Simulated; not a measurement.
# Au, PBE: a self-consistent calculation at fixed positions

Program: an electronic-structure code (development build), plane waves with its own PAW datasets. The cell is a known structure type with other elements put in, then strained and with its atoms displaced. It was generated, and needn't be a real material.

## Input

Lengths are in Å, energies in eV and positions fractional. Keys for the starting density, mixing and convergence are left out.

```yaml
crystal:
  lattice:
    - [-0.014069, 2.08428, 2.041666]
    - [2.027554, -0.006545, 2.034142]
    - [1.99458, 2.043782, 0.026429]
  atoms:
    - { symbol: Au, position: [0.082142, 0.88899, 0.018399] }
kpoints:
  mp_grid: { grid: [7, 7, 8], shift: [0.5, 0.0, 0.5] }
magnetization:
  spin_polarized: false
scf:
  occupations: { method: fermi_dirac }
  lower_state_search: "off"
hamiltonian:
  pseudopotentials: { kind: paw }
  xc: pbe
basis:
  ecutwfc: 420
```

## Result

- Free energy: -13149.3009 eV per cell, -13149.3009 eV per atom (its zero depends on the PAW datasets)
- Energy extrapolated to zero smearing: -13149.2974 eV per cell
- Valence electrons: 19
- k-points at the start of the run: 196
- Spin: not polarised

Electrons near each atom are the smooth valence density's integral over a sphere (radii in Å: Au 1.40). The spheres may overlap, only waves up to 11 Å⁻¹ are summed, and the values aren't ionic charges.

| Atom | Electrons |
|---|---|
| Au 1 | 17.89 |

Long-wave Fourier components of the smooth valence density, as its integral over the cell times exp(-iG·r), in electrons:

| h k l | d, Å | Re | Im |
|---|---|---|---|
| 1 0 0 | 2.375 | 7.91 | -4.49 |
| 0 1 0 | 2.364 | 6.93 | 5.80 |
| 1 1 1 | 2.353 | 8.97 | 0.59 |
| 0 0 1 | 2.313 | 8.73 | -1.01 |
| 1 0 1 | 2.067 | 6.01 | -4.40 |
| 1 1 0 | 2.024 | 7.09 | 1.30 |
| 0 1 1 | 2.018 | 5.99 | 3.94 |
| 1 -1 0 | 1.461 | 1.23 | -3.29 |
| 2 1 1 | 1.458 | 3.15 | -1.52 |
| 1 2 1 | 1.436 | 2.41 | 2.31 |
| 0 1 -1 | 1.434 | 2.29 | 2.42 |
| 1 1 2 | 1.427 | 3.28 | -0.16 |
| 1 0 -1 | 1.422 | 2.99 | -1.27 |
| 2 0 1 | 1.254 | 0.84 | -1.88 |

This state isn't known to be the ground state.
